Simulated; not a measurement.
# Mn2Se3Cs4, a composed functional: a self-consistent calculation at fixed positions

Program: an electronic-structure code (development build), plane waves with its own PAW datasets. The cell is a crystal's, with a point defect. It was generated, and needn't be a real material.

## Input

Lengths are in Å, energies in eV and positions fractional. Keys for the starting density, mixing and convergence are left out.

```yaml
crystal:
  lattice:
    - [0.00944, 0.11637, 6.622753]
    - [7.694804, 0.080453, 0.010718]
    - [3.918603, 7.269133, -3.181335]
  atoms:
    - { symbol: Mn, position: [0.262603, 0.998745, 0.005644] }
    - { symbol: Mn, position: [0.780696, 0.011753, 0.993288] }
    - { symbol: Se, position: [0.902864, 0.273359, 0.800345] }
    - { symbol: Se, position: [0.086385, 0.714218, 0.198706] }
    - { symbol: Se, position: [0.596103, 0.094006, 0.184843] }
    - { symbol: Cs, position: [0.153032, 0.197113, 0.285593] }
    - { symbol: Cs, position: [0.842988, 0.800167, 0.705587] }
    - { symbol: Cs, position: [0.3554, 0.492443, 0.707871] }
    - { symbol: Cs, position: [0.665958, 0.530302, 0.296737] }
kpoints:
  mp_grid: { grid: [3, 3, 3], shift: [0.0, 0.0, 0.5] }
magnetization:
  spin_polarized: false
scf:
  occupations: { method: gaussian, width: 0.0315 }
  lower_state_search: "off"
hamiltonian:
  pseudopotentials: { kind: paw }
  xc: { exchange: { rpbe: 0.73, pbe: 0.27 }, correlation: lyp }
basis:
  ecutwfc: 420
```

## Result

- Free energy: -46920.7049 eV per cell, -5213.4117 eV per atom (its zero depends on the PAW datasets)
- Energy extrapolated to zero smearing: -46920.7024 eV per cell
- Valence electrons: 114
- k-points at the start of the run: 14
- Spin: not polarised

Electrons near each atom are the smooth valence density's integral over a sphere (radii in Å: Mn 1.40, Se 1.40, Cs 1.40). The spheres may overlap, only waves up to 11 Å⁻¹ are summed, and the values aren't ionic charges.

| Atom | Electrons |
|---|---|
| Mn 1 | 14.08 |
| Mn 2 | 14.25 |
| Se 3 | 15.08 |
| Se 4 | 15.03 |
| Se 5 | 15.00 |
| Cs 6 | 6.69 |
| Cs 7 | 6.68 |
| Cs 8 | 6.70 |
| Cs 9 | 6.70 |

Long-wave Fourier components of the smooth valence density, as its integral over the cell times exp(-iG·r), in electrons:

| h k l | d, Å | Re | Im |
|---|---|---|---|
| 0 0 1 | 7.283 | 35.9 | -13.7 |
| 0 1 1 | 6.862 | 42.6 | -15.2 |
| 0 1 0 | 6.745 | 25.2 | -8.40 |
| 1 0 0 | 6.107 | 13.8 | 9.46 |
| 1 0 -1 | 5.949 | 13.0 | -6.97 |
| 1 1 0 | 5.024 | 6.06 | 12.3 |
| 1 -1 -1 | 5.012 | 9.20 | -12.6 |
| 1 1 1 | 4.215 | 21.0 | 12.0 |
| 1 -1 0 | 4.154 | -15.0 | 0.28 |
| 0 1 2 | 4.145 | 39.7 | -3.22 |
| 1 -1 -2 | 4.105 | 20.5 | -9.88 |
| 0 1 -1 | 4.068 | 18.9 | 4.86 |
| 1 1 -1 | 4.060 | -13.7 | -2.35 |
| 1 0 1 | 3.981 | -3.61 | 11.0 |

This state isn't known to be the ground state.
